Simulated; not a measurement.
# Li2Cr4O12Ca2, PBE +U: a self-consistent calculation at fixed positions

Program: an electronic-structure code (development build), plane waves with its own PAW datasets. The cell is a known structure type with other elements put in, at an estimated volume. It was generated, and needn't be a real material.

## Input

Lengths are in Å, energies in eV and positions fractional. Keys for the starting density, mixing and convergence are left out.

```yaml
crystal:
  lattice:
    - [2.53421848, 4.38939909, 0.0]
    - [7.60265745, -4.38939909, 0.0]
    - [0.0, 0.0, 7.11235847]
  atoms:
    - { symbol: Li, position: [0.0, 0.0, 0.0] }
    - { symbol: Li, position: [0.5, 0.5, 0.0] }
    - { symbol: Cr, position: [0.0, 0.3333, 0.0], spin: 3.0 }
    - { symbol: Cr, position: [0.5, 0.8333, 0.0], spin: 3.0 }
    - { symbol: Cr, position: [0.0, 0.6667, 0.0], spin: -3.0 }
    - { symbol: Cr, position: [0.5, 0.1667, 0.0], spin: -3.0 }
    - { symbol: O, position: [0.318075, 0.681925, 0.1334] }
    - { symbol: O, position: [0.818075, 0.181925, 0.1334] }
    - { symbol: O, position: [0.36385, 0.0, 0.1334] }
    - { symbol: O, position: [0.86385, 0.5, 0.1334] }
    - { symbol: O, position: [0.318075, 0.318075, 0.1334] }
    - { symbol: O, position: [0.818075, 0.818075, 0.1334] }
    - { symbol: O, position: [0.181925, 0.181925, 0.8666] }
    - { symbol: O, position: [0.681925, 0.681925, 0.8666] }
    - { symbol: O, position: [0.13615, 0.5, 0.8666] }
    - { symbol: O, position: [0.63615, 0.0, 0.8666] }
    - { symbol: O, position: [0.181925, 0.818075, 0.8666] }
    - { symbol: O, position: [0.681925, 0.318075, 0.8666] }
    - { symbol: Ca, position: [0.0, 0.0, 0.5] }
    - { symbol: Ca, position: [0.5, 0.5, 0.5] }
kpoints:
  mp_grid: { grid: [4, 2, 3], shift: [0.5, 0.0, 0.5] }
magnetization:
  spin_polarized: true
scf:
  occupations: { method: fermi_dirac, width: 0.0576 }
hamiltonian:
  pseudopotentials: { kind: paw }
  xc: pbe
  hubbard:
    projectors: all-electron-ortho-atomic
    sites: [{ species: Cr, l: d, u_eff: 3.37 }]
basis:
  ecutwfc: 420
```

## Result

- Free energy: -24354.6348 eV per cell, -1217.7317 eV per atom (its zero depends on the PAW datasets)
- Energy extrapolated to zero smearing: -24354.6185 eV per cell
- Valence electrons: 154
- k-points at the start of the run: 12
- Spin: collinear
- Total spin moment of the cell: about -6.0 μB

Electrons near each atom are the smooth valence density's integral over a sphere (radii in Å: Li 1.40, Cr 1.40, O 0.95, Ca 1.40). The spheres may overlap, only waves up to 11 Å⁻¹ are summed, and the values aren't ionic charges. The spin moments are the program's own, from other spheres that don't overlap.

| Atom | Electrons | Spin moment, μB |
|---|---|---|
| Li 1 | 3.54 | 0.01 |
| Li 2 | 3.54 | 0.01 |
| Cr 3 | 15.04 | -1.58 |
| Cr 4 | 15.04 | -1.58 |
| Cr 5 | 15.03 | -1.53 |
| Cr 6 | 15.03 | -1.53 |
| O 7 | 5.69 | 0.13 |
| O 8 | 5.69 | 0.13 |
| O 9 | 5.69 | 0.13 |
| O 10 | 5.69 | 0.13 |
| O 11 | 5.69 | 0.13 |
| O 12 | 5.69 | 0.13 |
| O 13 | 5.69 | 0.13 |
| O 14 | 5.69 | 0.13 |
| O 15 | 5.69 | 0.13 |
| O 16 | 5.69 | 0.13 |
| O 17 | 5.69 | 0.13 |
| O 18 | 5.69 | 0.13 |
| Ca 19 | 8.07 | -0.02 |
| Ca 20 | 8.07 | -0.02 |

Long-wave Fourier components of the smooth valence density, as its integral over the cell times exp(-iG·r), in electrons:

| h k l | d, Å | Re | Im |
|---|---|---|---|
| 0 0 1 | 7.112 | 86.1 | 0.00 |
| 1 1 0 | 4.389 | -10.3 | 0.03 |
| 1 -1 0 | 4.389 | -10.3 | -0.03 |
| 0 2 0 | 4.389 | -10.3 | -0.03 |
| 1 1 1 | 3.735 | -33.5 | -0.01 |
| 1 1 -1 | 3.735 | -33.5 | -0.01 |
| 1 -1 1 | 3.735 | -33.5 | 0.01 |
| 1 -1 -1 | 3.735 | -33.5 | 0.01 |
| 0 2 1 | 3.735 | -33.5 | 0.01 |
| 0 2 -1 | 3.735 | -33.5 | 0.01 |
| 0 0 2 | 3.556 | 49.4 | 0.00 |
| 1 1 2 | 2.763 | -2.73 | -0.08 |
| 1 1 -2 | 2.763 | -2.73 | -0.08 |
| 1 -1 2 | 2.763 | -2.73 | 0.08 |

This state isn't known to be the ground state.
